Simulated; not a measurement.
# Be2Se2, PBE: a self-consistent calculation at fixed positions

Program: an electronic-structure code (development build), plane waves with its own PAW datasets. The cell is strained, with displaced atoms. It was generated, and needn't be a real material.

## Input

Lengths are in Å, energies in eV and positions fractional. Keys for the starting density, mixing and convergence are left out.

```yaml
crystal:
  lattice:
    - [-2.564377, 5.098618, 2.548324]
    - [2.524239, -0.043415, 2.595016]
    - [2.513574, 2.540282, -0.032749]
  atoms:
    - { symbol: Be, position: [0.005676, 0.967102, 0.979705] }
    - { symbol: Be, position: [0.531044, 0.51815, 0.950442] }
    - { symbol: Se, position: [0.109461, 0.405087, 0.245161] }
    - { symbol: Se, position: [0.613765, 0.832815, 0.303881] }
kpoints:
  mp_grid: { grid: [3, 6, 6], shift: [0.0, 0.5, 0.0] }
magnetization:
  spin_polarized: false
scf:
  occupations: { method: fermi_dirac }
  lower_state_search: "off"
hamiltonian:
  pseudopotentials: { kind: paw }
  xc: pbe
basis:
  ecutwfc: 420
```

## Result

- Free energy: -11125.9499 eV per cell, -2781.4875 eV per atom (its zero depends on the PAW datasets)
- Energy extrapolated to zero smearing: -11125.9499 eV per cell
- Valence electrons: 36
- k-points at the start of the run: 54
- Spin: not polarised

Electrons near each atom are the smooth valence density's integral over a sphere (radii in Å: Be 1.31, Se 1.40). The spheres may overlap, only waves up to 11 Å⁻¹ are summed, and the values aren't ionic charges.

| Atom | Electrons |
|---|---|
| Be 1 | 2.28 |
| Be 2 | 2.33 |
| Se 3 | 15.29 |
| Se 4 | 15.36 |

Long-wave Fourier components of the smooth valence density, as its integral over the cell times exp(-iG·r), in electrons:

| h k l | d, Å | Re | Im |
|---|---|---|---|
| 1 0 0 | 5.903 | 0.30 | 0.49 |
| 0 1 0 | 3.141 | -3.75 | 3.65 |
| 1 0 1 | 3.092 | 2.91 | -3.36 |
| 0 1 1 | 3.041 | 0.74 | 0.65 |
| 1 -1 0 | 2.987 | 0.09 | 21.0 |
| 0 0 1 | 2.970 | -2.25 | -20.9 |
| 2 0 0 | 2.951 | 4.64 | -21.5 |
| 1 1 1 | 2.920 | 1.70 | 21.6 |
| 1 1 0 | 2.599 | -18.5 | -2.41 |
| 2 0 1 | 2.555 | -18.4 | -0.27 |
| 1 -1 -1 | 2.529 | -18.3 | -4.08 |
| 1 0 -1 | 2.360 | 2.70 | -1.53 |
| 2 -1 0 | 2.355 | -3.70 | 2.77 |
| 2 1 1 | 2.332 | 0.19 | -0.08 |

This state isn't known to be the ground state.
